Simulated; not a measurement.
# K2OsO2Cl4, a composed functional: a self-consistent calculation at fixed positions

Program: an electronic-structure code (development build), plane waves with its own PAW datasets. The cell matches entry 2310430 of the Crystallography Open Database, at 1.045 times its volume per atom.

## Input

Lengths are in Å, energies in eV and positions fractional. Keys for the starting density, mixing and convergence are left out.

```yaml
crystal:
  lattice:
    - [-3.5472816, 3.5472816, 4.44082515]
    - [3.5472816, -3.5472816, 4.44082515]
    - [3.5472816, 3.5472816, -4.44082515]
  atoms:
    - { symbol: K, position: [0.75, 0.25, 0.5] }
    - { symbol: K, position: [0.25, 0.75, 0.5] }
    - { symbol: Os, position: [0.0, 0.0, 0.0] }
    - { symbol: O, position: [0.1999, 0.1999, 0.0] }
    - { symbol: O, position: [0.8001, 0.8001, 0.0] }
    - { symbol: Cl, position: [0.2406, 0.2406, 0.4812] }
    - { symbol: Cl, position: [0.2406, 0.7594, 0.0] }
    - { symbol: Cl, position: [0.7594, 0.7594, 0.5188] }
    - { symbol: Cl, position: [0.7594, 0.2406, 0.0] }
kpoints:
  mp_grid: { grid: [3, 3, 4], shift: [0.5, 0.5, 0.5] }
magnetization:
  spin_polarized: false
scf:
  occupations: { method: fermi_dirac }
  lower_state_search: "off"
hamiltonian:
  pseudopotentials: { kind: paw }
  xc: { exchange: { pbe: 0.83, rpw86: 0.17 }, correlation: pbe }
basis:
  ecutwfc: 420
```

## Result

- Free energy: -19951.2153 eV per cell, -2216.8017 eV per atom (its zero depends on the PAW datasets)
- Energy extrapolated to zero smearing: -19951.2149 eV per cell
- Valence electrons: 74
- k-points at the start of the run: 12
- Spin: not polarised

Electrons near each atom are the smooth valence density's integral over a sphere (radii in Å: K 1.40, Os 1.40, O 0.95, Cl 1.28). The spheres may overlap, only waves up to 11 Å⁻¹ are summed, and the values aren't ionic charges.

| Atom | Electrons |
|---|---|
| K 1 | 7.79 |
| K 2 | 7.79 |
| Os 3 | 15.58 |
| O 4 | 5.61 |
| O 5 | 5.61 |
| Cl 6 | 6.23 |
| Cl 7 | 6.23 |
| Cl 8 | 6.23 |
| Cl 9 | 6.23 |

Long-wave Fourier components of the smooth valence density, as its integral over the cell times exp(-iG·r), in electrons:

| h k l | d, Å | Re | Im |
|---|---|---|---|
| 0 1 -1 | 5.543 | 17.8 | 0.00 |
| 1 0 0 | 5.543 | 17.8 | 0.00 |
| 0 1 0 | 5.543 | 17.8 | 0.00 |
| 1 0 -1 | 5.543 | 17.8 | 0.00 |
| 0 0 1 | 5.017 | 9.57 | 0.00 |
| 1 -1 0 | 5.017 | 9.57 | 0.00 |
| 1 1 -1 | 4.441 | 10.8 | 0.00 |
| 1 -1 1 | 3.547 | 14.3 | 0.00 |
| 1 -1 -1 | 3.547 | 14.3 | 0.00 |
| 2 0 -1 | 3.325 | 13.1 | 0.00 |
| 0 2 -1 | 3.325 | 13.1 | 0.00 |
| 1 1 0 | 3.325 | 13.1 | 0.00 |
| 1 1 -2 | 3.325 | 13.1 | 0.00 |
| 0 1 1 | 2.988 | 10.6 | 0.00 |

This state isn't known to be the ground state.
